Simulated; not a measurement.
# Cr3P3Sc3, r2SCAN: a self-consistent calculation at fixed positions

Program: an electronic-structure code (development build), plane waves with its own PAW datasets. The cell is a known structure type with other elements put in, then strained and with its atoms displaced. It was generated, and needn't be a real material.

## Input

Lengths are in Å, energies in eV and positions fractional. Keys for the starting density, mixing and convergence are left out.

```yaml
crystal:
  lattice:
    - [6.729366, 0.013804, 0.00153]
    - [-3.352728, 5.734447, -0.03174]
    - [0.000786, -0.018385, 3.39664]
  atoms:
    - { symbol: Cr, position: [0.253673, 0.995371, 0.016076] }
    - { symbol: Cr, position: [0.747468, 0.758424, 0.007543] }
    - { symbol: Cr, position: [0.99517, 0.255354, 0.038764] }
    - { symbol: P, position: [0.338663, 0.668211, 0.998157] }
    - { symbol: P, position: [0.659257, 0.330442, 0.003331] }
    - { symbol: Sc, position: [0.590816, 0.01319, 0.515663] }
    - { symbol: Sc, position: [0.40331, 0.410432, 0.475409] }
    - { symbol: Sc, position: [0.999136, 0.587744, 0.491583] }
    - { symbol: P, position: [0.998953, 0.001796, 0.510835] }
kpoints:
  mp_grid: { grid: [3, 3, 5], shift: [0.5, 0.0, 0.5] }
magnetization:
  spin_polarized: false
scf:
  occupations: { method: fermi_dirac, width: 0.0505 }
  lower_state_search: "off"
hamiltonian:
  pseudopotentials: { kind: paw }
  xc: r2scan
basis:
  ecutwfc: 500
```

## Result

- Free energy: -18854.2393 eV per cell, -2094.9155 eV per atom (its zero depends on the PAW datasets)
- Energy extrapolated to zero smearing: -18854.1777 eV per cell
- Valence electrons: 90
- k-points at the start of the run: 23
- Spin: not polarised

Electrons near each atom are the smooth valence density's integral over a sphere (radii in Å: Cr 1.40, P 1.39, Sc 1.40). The spheres may overlap, only waves up to 11 Å⁻¹ are summed, and the values aren't ionic charges.

| Atom | Electrons |
|---|---|
| Cr 1 | 13.58 |
| Cr 2 | 13.59 |
| Cr 3 | 13.61 |
| P 4 | 4.93 |
| P 5 | 4.94 |
| Sc 6 | 9.86 |
| Sc 7 | 9.83 |
| Sc 8 | 9.80 |
| P 9 | 5.12 |

Long-wave Fourier components of the smooth valence density, as its integral over the cell times exp(-iG·r), in electrons:

| h k l | d, Å | Re | Im |
|---|---|---|---|
| 1 0 0 | 5.816 | 5.54 | 0.15 |
| 1 -1 0 | 5.795 | 4.33 | 0.77 |
| 0 1 0 | 5.741 | 6.27 | -0.58 |
| 0 0 1 | 3.397 | 11.5 | -4.65 |
| 2 -1 0 | 3.365 | -13.2 | 6.94 |
| 1 1 0 | 3.333 | -12.1 | -5.46 |
| 1 -2 0 | 3.321 | -12.3 | -8.56 |
| 1 0 -1 | 2.939 | 10.4 | 2.58 |
| 1 -1 1 | 2.938 | 10.3 | -0.88 |
| 0 1 -1 | 2.937 | 12.5 | 0.12 |
| 1 0 1 | 2.927 | 7.89 | -1.73 |
| 1 -1 -1 | 2.923 | 8.60 | 1.84 |
| 0 1 1 | 2.909 | 8.26 | 2.04 |
| 2 0 0 | 2.908 | 1.88 | 0.95 |

This state isn't known to be the ground state.
